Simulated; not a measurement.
# Cs2Tm2Zn2Te6, r2SCAN: a self-consistent calculation at fixed positions

Program: an electronic-structure code (development build), plane waves with its own PAW datasets. The cell is strained, with displaced atoms. It was generated, and needn't be a real material.

## Input

Lengths are in Å, energies in eV and positions fractional. Keys for the starting density, mixing and convergence are left out.

```yaml
crystal:
  lattice:
    - [4.21093, 0.079751, 0.02984]
    - [1.952167, -8.224549, -0.030619]
    - [-0.079048, -0.062758, -11.414467]
  atoms:
    - { symbol: Cs, position: [0.727062, 0.510837, 0.750704] }
    - { symbol: Cs, position: [0.267013, 0.494764, 0.25766] }
    - { symbol: Tm, position: [0.002387, 0.990019, 0.010086] }
    - { symbol: Tm, position: [0.034683, 0.994562, 0.503801] }
    - { symbol: Zn, position: [0.466302, 0.070073, 0.749835] }
    - { symbol: Zn, position: [0.529815, 0.922977, 0.243095] }
    - { symbol: Te, position: [0.380298, 0.252902, 0.948121] }
    - { symbol: Te, position: [0.619211, 0.764863, 0.445764] }
    - { symbol: Te, position: [0.608798, 0.753866, 0.050754] }
    - { symbol: Te, position: [0.393791, 0.241099, 0.557132] }
    - { symbol: Te, position: [0.072852, 0.878293, 0.760798] }
    - { symbol: Te, position: [0.935193, 0.11509, 0.25502] }
kpoints:
  mp_grid: { grid: [5, 2, 2], shift: [0.5, 0.5, 0.5] }
magnetization:
  spin_polarized: false
scf:
  occupations: { method: fermi_dirac }
  lower_state_search: standard
hamiltonian:
  pseudopotentials: { kind: paw }
  xc: r2scan
basis:
  ecutwfc: 500
```

## Result

- Free energy: -85849.9643 eV per cell, -7154.1637 eV per atom (its zero depends on the PAW datasets)
- Energy extrapolated to zero smearing: -85849.6400 eV per cell
- Valence electrons: 184
- k-points at the start of the run: 10
- Spin: not polarised

Electrons near each atom are the smooth valence density's integral over a sphere (radii in Å: Cs 1.40, Tm 1.40, Zn 1.40, Te 1.40). The spheres may overlap, only waves up to 11 Å⁻¹ are summed, and the values aren't ionic charges.

| Atom | Electrons |
|---|---|
| Cs 1 | 6.70 |
| Cs 2 | 6.70 |
| Tm 3 | 20.87 |
| Tm 4 | 20.89 |
| Zn 5 | 11.29 |
| Zn 6 | 11.31 |
| Te 7 | 14.18 |
| Te 8 | 14.27 |
| Te 9 | 14.27 |
| Te 10 | 14.25 |
| Te 11 | 14.29 |
| Te 12 | 14.29 |

Long-wave Fourier components of the smooth valence density, as its integral over the cell times exp(-iG·r), in electrons:

| h k l | d, Å | Re | Im |
|---|---|---|---|
| 0 0 1 | 11.413 | 0.94 | -0.50 |
| 0 1 0 | 8.260 | 72.1 | 3.18 |
| 0 1 1 | 6.725 | 7.81 | 0.37 |
| 0 1 -1 | 6.658 | -9.62 | 3.12 |
| 0 0 2 | 5.707 | 21.9 | -1.32 |
| 0 1 2 | 4.718 | 12.7 | -1.58 |
| 0 1 -2 | 4.672 | 14.9 | 4.21 |
| 0 2 0 | 4.130 | 12.4 | 5.68 |
| 1 0 0 | 4.115 | 1.52 | -4.91 |
| 1 1 0 | 4.042 | 8.34 | -2.41 |
| 0 2 1 | 3.897 | -6.01 | 1.30 |
| 1 0 -1 | 3.891 | -14.0 | 3.51 |
| 0 2 -1 | 3.870 | 4.87 | 3.92 |
| 1 0 1 | 3.852 | 14.7 | 0.81 |

This state isn't known to be the ground state.
